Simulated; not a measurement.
# Sn4Au4Mg4, PBE: a self-consistent calculation at fixed positions

Program: an electronic-structure code (development build), plane waves with its own PAW datasets. The cell is strained, with displaced atoms. It was generated, and needn't be a real material.

## Input

Lengths are in Å, energies in eV and positions fractional. Keys for the starting density, mixing and convergence are left out.

```yaml
crystal:
  lattice:
    - [-3.31407, 6.524264, 2.862404]
    - [3.265074, -3.595191, 6.34193]
    - [3.132649, 3.22969, -0.116538]
  atoms:
    - { symbol: Sn, position: [0.004631, 0.001876, 0.998121] }
    - { symbol: Sn, position: [0.993078, 0.50977, 0.504594] }
    - { symbol: Sn, position: [0.510646, 0.752832, 0.756197] }
    - { symbol: Sn, position: [0.505507, 0.24603, 0.24454] }
    - { symbol: Au, position: [0.12501, 0.186673, 0.439316] }
    - { symbol: Au, position: [0.128815, 0.685081, 0.940984] }
    - { symbol: Au, position: [0.622701, 0.929688, 0.189514] }
    - { symbol: Au, position: [0.622256, 0.435277, 0.678864] }
    - { symbol: Mg, position: [0.245792, 0.373454, 0.859365] }
    - { symbol: Mg, position: [0.253126, 0.881229, 0.376864] }
    - { symbol: Mg, position: [0.738896, 0.124494, 0.622926] }
    - { symbol: Mg, position: [0.747406, 0.62519, 0.135918] }
kpoints:
  mp_grid: { grid: [3, 3, 4], shift: [0.0, 0.5, 0.5] }
magnetization:
  spin_polarized: false
scf:
  occupations: { method: fermi_dirac }
  lower_state_search: "off"
hamiltonian:
  pseudopotentials: { kind: paw }
  xc: pbe
basis:
  ecutwfc: 420
```

## Result

- Free energy: -84393.9698 eV per cell, -7032.8308 eV per atom (its zero depends on the PAW datasets)
- Energy extrapolated to zero smearing: -84393.8983 eV per cell
- Valence electrons: 172
- k-points at the start of the run: 18
- Spin: not polarised

Electrons near each atom are the smooth valence density's integral over a sphere (radii in Å: Sn 1.40, Au 1.40, Mg 1.40). The spheres may overlap, only waves up to 11 Å⁻¹ are summed, and the values aren't ionic charges.

| Atom | Electrons |
|---|---|
| Sn 1 | 12.32 |
| Sn 2 | 12.34 |
| Sn 3 | 12.37 |
| Sn 4 | 12.34 |
| Au 5 | 18.03 |
| Au 6 | 18.03 |
| Au 7 | 18.09 |
| Au 8 | 18.07 |
| Mg 9 | 9.01 |
| Mg 10 | 9.01 |
| Mg 11 | 8.99 |
| Mg 12 | 9.00 |

Long-wave Fourier components of the smooth valence density, as its integral over the cell times exp(-iG·r), in electrons:

| h k l | d, Å | Re | Im |
|---|---|---|---|
| 0 1 0 | 7.719 | 0.49 | 0.82 |
| 1 0 0 | 7.273 | -1.39 | 0.73 |
| 1 -1 0 | 6.114 | 0.05 | -1.02 |
| 1 1 0 | 4.733 | -1.72 | -1.00 |
| 0 0 1 | 4.303 | -1.24 | 0.02 |
| 1 0 1 | 4.283 | 1.32 | -0.92 |
| 1 -1 1 | 3.971 | -1.65 | 2.69 |
| 0 2 0 | 3.859 | -0.47 | -0.79 |
| 1 -2 0 | 3.830 | 9.91 | 55.2 |
| 0 1 1 | 3.787 | 1.99 | 0.33 |
| 0 1 -1 | 3.731 | 6.43 | 55.0 |
| 2 -1 0 | 3.663 | 0.54 | -1.16 |
| 2 0 0 | 3.636 | 7.26 | -57.2 |
| 1 1 1 | 3.553 | 5.48 | 50.9 |

This state isn't known to be the ground state.
